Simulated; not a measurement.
# Dy4InGe4Ni2Si, PBE: a self-consistent calculation at fixed positions

Program: an electronic-structure code (development build), plane waves with its own PAW datasets. The cell is a crystal's, with a point defect. It was generated, and needn't be a real material.

## Input

Lengths are in Å, energies in eV and positions fractional. Keys for the starting density, mixing and convergence are left out.

```yaml
crystal:
  lattice:
    - [-0.032069, 4.413337, -0.017656]
    - [7.921812, -2.265226, 0.003369]
    - [2.299057, 0.010824, -6.856582]
  atoms:
    - { symbol: Dy, position: [0.45244, 0.802855, 0.378] }
    - { symbol: Dy, position: [0.585113, 0.161294, 0.614468] }
    - { symbol: Dy, position: [0.349229, 0.688867, 0.957205] }
    - { symbol: Dy, position: [0.657357, 0.322249, 0.059927] }
    - { symbol: In, position: [0.969784, 0.010107, 0.977502] }
    - { symbol: Ge, position: [0.221693, 0.412371, 0.725144] }
    - { symbol: Ge, position: [0.757015, 0.567715, 0.306311] }
    - { symbol: Ge, position: [0.061397, 0.130436, 0.315535] }
    - { symbol: Ge, position: [0.925925, 0.897518, 0.673263] }
    - { symbol: Ni, position: [0.228321, 0.444572, 0.3578] }
    - { symbol: Ni, position: [0.822998, 0.587984, 0.641427] }
    - { symbol: Si, position: [0.934133, 0.800806, 0.234361] }
kpoints:
  mp_grid: { grid: [4, 3, 3], shift: [0.0, 0.0, 0.5] }
magnetization:
  spin_polarized: false
scf:
  occupations: { method: fermi_dirac }
  lower_state_search: "off"
hamiltonian:
  pseudopotentials: { kind: paw }
  xc: pbe
basis:
  ecutwfc: 420
```

## Result

- Free energy: -77499.6346 eV per cell, -6458.3029 eV per atom (its zero depends on the PAW datasets)
- Energy extrapolated to zero smearing: -77498.1235 eV per cell
- Valence electrons: 189
- k-points at the start of the run: 19
- Spin: not polarised

Electrons near each atom are the smooth valence density's integral over a sphere (radii in Å: Dy 1.40, In 1.40, Ge 1.40, Ni 1.38, Si 1.40). The spheres may overlap, only waves up to 11 Å⁻¹ are summed, and the values aren't ionic charges.

| Atom | Electrons |
|---|---|
| Dy 1 | 18.26 |
| Dy 2 | 17.90 |
| Dy 3 | 17.90 |
| Dy 4 | 17.89 |
| In 5 | 11.89 |
| Ge 6 | 12.93 |
| Ge 7 | 13.91 |
| Ge 8 | 12.99 |
| Ge 9 | 13.07 |
| Ni 10 | 17.71 |
| Ni 11 | 17.60 |
| Si 12 | 5.24 |

Long-wave Fourier components of the smooth valence density, as its integral over the cell times exp(-iG·r), in electrons:

| h k l | d, Å | Re | Im |
|---|---|---|---|
| 0 1 0 | 7.493 | -20.8 | 4.73 |
| 0 0 1 | 6.855 | -19.7 | -3.86 |
| 0 1 1 | 6.122 | 2.05 | 3.52 |
| 0 1 -1 | 4.407 | 4.85 | -8.35 |
| 1 -1 0 | 4.252 | 6.60 | 8.52 |
| 1 0 0 | 4.214 | -1.85 | 5.92 |
| 0 2 1 | 3.843 | -8.02 | 11.6 |
| 1 0 1 | 3.757 | -10.7 | 3.32 |
| 1 -1 -1 | 3.755 | -16.0 | 2.82 |
| 0 2 0 | 3.747 | 2.61 | -5.35 |
| 0 1 2 | 3.578 | -9.80 | -3.68 |
| 1 -1 1 | 3.487 | 8.63 | -2.45 |
| 1 0 -1 | 3.444 | 7.01 | -8.68 |
| 0 0 2 | 3.427 | -6.39 | 2.42 |

This state isn't known to be the ground state.
